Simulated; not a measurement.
# S6H2Os2, r2SCAN: a self-consistent calculation at fixed positions

Program: an electronic-structure code (development build), plane waves with its own PAW datasets. The cell is a known structure type with other elements put in, at an estimated volume. It was generated, and needn't be a real material.

## Input

Lengths are in Å, energies in eV and positions fractional. Keys for the starting density, mixing and convergence are left out.

```yaml
crystal:
  lattice:
    - [5.28965381, 3.3021408, 0.0]
    - [5.28965381, -3.3021408, 0.0]
    - [1.4814526, -3.3021408, -5.08388991]
  atoms:
    - { symbol: S, position: [0.1818, 0.1349, 0.0469] }
    - { symbol: S, position: [0.8182, 0.8651, 0.9531] }
    - { symbol: H, position: [0.3455, 0.937, 0.4085] }
    - { symbol: H, position: [0.6545, 0.063, 0.5915] }
    - { symbol: S, position: [0.279, 0.221, 0.5] }
    - { symbol: S, position: [0.721, 0.779, 0.5] }
    - { symbol: S, position: [0.2905, 0.6485, 0.642] }
    - { symbol: S, position: [0.7095, 0.3515, 0.358] }
    - { symbol: Os, position: [0.2715, 0.7285, 0.0] }
    - { symbol: Os, position: [0.7285, 0.2715, 0.0] }
kpoints:
  mp_grid: { grid: [4, 4, 4], shift: [0.5, 0.5, 0.0] }
magnetization:
  spin_polarized: false
scf:
  occupations: { method: fermi_dirac }
  lower_state_search: "off"
hamiltonian:
  pseudopotentials: { kind: paw }
  xc: r2scan
basis:
  ecutwfc: 500
```

## Result

- Free energy: -28253.5562 eV per cell, -2825.3556 eV per atom (its zero depends on the PAW datasets)
- Energy extrapolated to zero smearing: -28253.4199 eV per cell
- Valence electrons: 70
- k-points at the start of the run: 20
- Spin: not polarised

Electrons near each atom are the smooth valence density's integral over a sphere (radii in Å: S 1.32, H 0.66, Os 1.40). The spheres may overlap, only waves up to 11 Å⁻¹ are summed, and the values aren't ionic charges.

| Atom | Electrons |
|---|---|
| S 1 | 5.16 |
| S 2 | 5.16 |
| H 3 | 0.52 |
| H 4 | 0.52 |
| S 5 | 4.95 |
| S 6 | 4.95 |
| S 7 | 5.14 |
| S 8 | 5.14 |
| Os 9 | 14.42 |
| Os 10 | 14.42 |

Long-wave Fourier components of the smooth valence density, as its integral over the cell times exp(-iG·r), in electrons:

| h k l | d, Å | Re | Im |
|---|---|---|---|
| 0 1 1 | 5.207 | -4.54 | 0.00 |
| 1 0 0 | 5.207 | -4.54 | 0.00 |
| 0 0 1 | 5.084 | 18.3 | 0.00 |
| 1 1 0 | 5.078 | 20.9 | 0.00 |
| 0 1 0 | 4.578 | 0.14 | 0.00 |
| 1 0 -1 | 4.578 | 0.14 | 0.00 |
| 1 1 1 | 4.234 | 18.8 | 0.00 |
| 1 -1 -1 | 3.302 | -11.5 | 0.00 |
| 1 1 -1 | 3.176 | 23.2 | 0.00 |
| 0 1 2 | 3.110 | 4.16 | 0.00 |
| 1 0 1 | 3.110 | 4.16 | 0.00 |
| 1 2 1 | 3.107 | -7.11 | 0.00 |
| 2 1 0 | 3.107 | -7.11 | 0.00 |
| 1 -1 -2 | 2.769 | -11.3 | 0.00 |

This state isn't known to be the ground state.
